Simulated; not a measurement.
# Li16Cl15O, PBE: a self-consistent calculation at fixed positions

Program: an electronic-structure code (development build), plane waves with its own PAW datasets. The cell is a crystal's, with a point defect. It was generated, and needn't be a real material.

## Input

Lengths are in Å, energies in eV and positions fractional. Keys for the starting density, mixing and convergence are left out.

```yaml
crystal:
  lattice:
    - [-5.19728382, 5.19728382, 5.19728382]
    - [5.19728382, -5.19728382, 5.19728382]
    - [5.19728382, 5.19728382, -5.19728382]
  atoms:
    - { symbol: Li, position: [0.0, 0.0, 0.0] }
    - { symbol: Li, position: [0.0, 0.25, 0.75] }
    - { symbol: Li, position: [0.0, 0.5, 0.5] }
    - { symbol: Li, position: [0.0, 0.75, 0.25] }
    - { symbol: Li, position: [0.25, 0.0, 0.75] }
    - { symbol: Li, position: [0.25, 0.25, 0.5] }
    - { symbol: Li, position: [0.25, 0.5, 0.25] }
    - { symbol: Li, position: [0.25, 0.75, 0.0] }
    - { symbol: Li, position: [0.5, 0.0, 0.5] }
    - { symbol: Li, position: [0.5, 0.25, 0.25] }
    - { symbol: Li, position: [0.5, 0.5, 0.0] }
    - { symbol: Li, position: [0.5, 0.75, 0.75] }
    - { symbol: Li, position: [0.75, 0.0, 0.25] }
    - { symbol: Li, position: [0.75, 0.25, 0.0] }
    - { symbol: Li, position: [0.75, 0.5, 0.75] }
    - { symbol: Li, position: [0.75, 0.75, 0.5] }
    - { symbol: Cl, position: [0.5, 0.5, 0.5] }
    - { symbol: Cl, position: [0.5, 0.75, 0.25] }
    - { symbol: Cl, position: [0.5, 0.0, 0.0] }
    - { symbol: Cl, position: [0.5, 0.25, 0.75] }
    - { symbol: Cl, position: [0.75, 0.5, 0.25] }
    - { symbol: Cl, position: [0.75, 0.75, 0.0] }
    - { symbol: Cl, position: [0.75, 0.0, 0.75] }
    - { symbol: Cl, position: [0.75, 0.25, 0.5] }
    - { symbol: Cl, position: [0.0, 0.5, 0.0] }
    - { symbol: Cl, position: [0.0, 0.75, 0.75] }
    - { symbol: Cl, position: [0.0, 0.0, 0.5] }
    - { symbol: Cl, position: [0.0, 0.25, 0.25] }
    - { symbol: Cl, position: [0.25, 0.5, 0.75] }
    - { symbol: Cl, position: [0.25, 0.75, 0.5] }
    - { symbol: Cl, position: [0.25, 0.0, 0.25] }
    - { symbol: O, position: [0.25, 0.25, 0.0], spin: 1.0 }
kpoints:
  mp_grid: { grid: [3, 3, 3], shift: [0.5, 0.5, 0.5] }
magnetization:
  spin_polarized: true
scf:
  occupations: { method: fermi_dirac, width: 0.0389 }
hamiltonian:
  pseudopotentials: { kind: paw }
  xc: pbe
basis:
  ecutwfc: 420
```

## Result

- Free energy: -20087.9223 eV per cell, -627.7476 eV per atom (its zero depends on the PAW datasets)
- Energy extrapolated to zero smearing: -20087.9222 eV per cell
- Valence electrons: 159
- k-points at the start of the run: 14 (the crystal's symmetry wasn't imposed)
- Spin: collinear
- Total spin moment of the cell: about 1.0 μB

Electrons near each atom are the smooth valence density's integral over a sphere (radii in Å: Li 1.40, Cl 1.28, O 0.95). The spheres may overlap, only waves up to 11 Å⁻¹ are summed, and the values aren't ionic charges. The spin moments are the program's own, from other spheres that don't overlap.

| Atom | Electrons | Spin moment, μB |
|---|---|---|
| Li 1 | 2.51 | 0.01 |
| Li 2 | 2.53 | 0.00 |
| Li 3 | 2.58 | 0.00 |
| Li 4 | 2.58 | 0.00 |
| Li 5 | 2.53 | 0.00 |
| Li 6 | 2.58 | 0.00 |
| Li 7 | 2.53 | 0.00 |
| Li 8 | 2.58 | 0.00 |
| Li 9 | 2.58 | 0.00 |
| Li 10 | 2.53 | 0.00 |
| Li 11 | 2.51 | 0.01 |
| Li 12 | 2.58 | 0.00 |
| Li 13 | 2.58 | 0.00 |
| Li 14 | 2.58 | 0.00 |
| Li 15 | 2.58 | 0.00 |
| Li 16 | 2.58 | 0.00 |
| Cl 17 | 6.26 | 0.00 |
| Cl 18 | 6.26 | 0.01 |
| Cl 19 | 6.26 | 0.00 |
| Cl 20 | 6.26 | 0.01 |
| Cl 21 | 6.26 | 0.01 |
| Cl 22 | 6.26 | 0.00 |
| Cl 23 | 6.26 | 0.01 |
| Cl 24 | 6.26 | 0.00 |
| Cl 25 | 6.26 | 0.00 |
| Cl 26 | 6.26 | 0.01 |
| Cl 27 | 6.26 | 0.00 |
| Cl 28 | 6.26 | 0.01 |
| Cl 29 | 6.26 | 0.01 |
| Cl 30 | 6.26 | 0.00 |
| Cl 31 | 6.26 | 0.01 |
| O 32 | 5.32 | 0.88 |

Long-wave Fourier components of the smooth valence density, as its integral over the cell times exp(-iG·r), in electrons:

| h k l | d, Å | Re | Im |
|---|---|---|---|
| 0 0 1 | 7.350 | -0.52 | 0.00 |
| 0 1 0 | 7.350 | 0.00 | 0.49 |
| 0 1 -1 | 7.350 | 0.00 | 0.49 |
| 1 0 0 | 7.350 | 0.00 | 0.49 |
| 1 0 -1 | 7.350 | 0.00 | 0.49 |
| 1 -1 0 | 7.350 | -0.52 | 0.00 |
| 1 -1 1 | 5.197 | -0.17 | 0.00 |
| 1 -1 -1 | 5.197 | -0.17 | 0.00 |
| 2 -1 -1 | 4.244 | 0.00 | -0.19 |
| 0 1 1 | 4.244 | 0.00 | -0.19 |
| 0 1 -2 | 4.244 | 0.00 | -0.19 |
| 0 2 -1 | 4.244 | -0.29 | 0.00 |
| 1 0 1 | 4.244 | 0.00 | -0.19 |
| 1 0 -2 | 4.244 | 0.00 | -0.19 |

This state isn't known to be the ground state.
